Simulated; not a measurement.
# Si4CaBaCo8, r2SCAN: a self-consistent calculation at fixed positions

Program: an electronic-structure code (development build), plane waves with its own PAW datasets. The cell is a known structure type with other elements put in, then strained and with its atoms displaced. It was generated, and needn't be a real material.

## Input

Lengths are in Å, energies in eV and positions fractional. Keys for the starting density, mixing and convergence are left out.

```yaml
crystal:
  lattice:
    - [0.091197, 0.041434, 5.37876]
    - [4.387717, -4.772923, 2.725337]
    - [4.326012, 4.799357, -2.579494]
  atoms:
    - { symbol: Si, position: [0.618322, 0.139448, 0.455802] }
    - { symbol: Si, position: [0.307151, 0.865631, 0.555709] }
    - { symbol: Si, position: [0.621701, 0.537434, 0.870706] }
    - { symbol: Si, position: [0.271733, 0.469178, 0.132978] }
    - { symbol: Ca, position: [0.932389, 0.494742, 0.472048] }
    - { symbol: Ba, position: [0.981033, 0.988652, 0.996667] }
    - { symbol: Co, position: [0.261151, 0.112751, 0.45038] }
    - { symbol: Co, position: [0.934551, 0.852225, 0.517401] }
    - { symbol: Co, position: [0.256632, 0.549524, 0.860574] }
    - { symbol: Co, position: [0.920124, 0.503732, 0.130753] }
    - { symbol: Co, position: [0.400908, 0.675929, 0.330486] }
    - { symbol: Co, position: [0.72063, 0.340073, 0.66317] }
    - { symbol: Co, position: [0.581708, 0.202512, 0.186636] }
    - { symbol: Co, position: [0.582854, 0.79649, 0.814696] }
kpoints:
  mp_grid: { grid: [4, 3, 3], shift: [0.0, 0.0, 0.5] }
magnetization:
  spin_polarized: false
scf:
  occupations: { method: fermi_dirac }
  lower_state_search: "off"
hamiltonian:
  pseudopotentials: { kind: paw }
  xc: r2scan
basis:
  ecutwfc: 500
```

## Result

- Free energy: -51373.1048 eV per cell, -3669.5075 eV per atom (its zero depends on the PAW datasets)
- Energy extrapolated to zero smearing: -51372.9252 eV per cell
- Valence electrons: 172
- k-points at the start of the run: 19
- Spin: not polarised

Electrons near each atom are the smooth valence density's integral over a sphere (radii in Å: Si 1.40, Ca 1.40, Ba 1.40, Co 1.39). The spheres may overlap, only waves up to 11 Å⁻¹ are summed, and the values aren't ionic charges.

| Atom | Electrons |
|---|---|
| Si 1 | 5.38 |
| Si 2 | 5.83 |
| Si 3 | 6.35 |
| Si 4 | 5.88 |
| Ca 5 | 8.93 |
| Ba 6 | 7.49 |
| Co 7 | 17.12 |
| Co 8 | 17.02 |
| Co 9 | 17.08 |
| Co 10 | 17.39 |
| Co 11 | 17.27 |
| Co 12 | 17.32 |
| Co 13 | 17.13 |
| Co 14 | 17.28 |

Long-wave Fourier components of the smooth valence density, as its integral over the cell times exp(-iG·r), in electrons:

| h k l | d, Å | Re | Im |
|---|---|---|---|
| 0 0 1 | 6.473 | -15.8 | -4.09 |
| 0 1 0 | 6.436 | -18.7 | 8.75 |
| 0 1 -1 | 4.806 | -7.66 | 3.54 |
| 1 0 0 | 4.723 | -7.63 | 6.47 |
| 1 1 -1 | 4.662 | -8.64 | 4.68 |
| 1 1 0 | 4.645 | 5.97 | 1.33 |
| 1 0 -1 | 4.508 | 3.33 | 5.50 |
| 0 1 1 | 4.355 | -33.6 | -0.45 |
| 1 0 1 | 3.368 | -15.4 | 1.88 |
| 1 2 -1 | 3.313 | -6.72 | 8.48 |
| 1 -1 0 | 3.304 | -16.7 | -5.63 |
| 1 1 -2 | 3.272 | -21.1 | 5.10 |
| 1 1 1 | 3.255 | -1.93 | 16.1 |
| 0 0 2 | 3.236 | 0.30 | 6.32 |

This state isn't known to be the ground state.
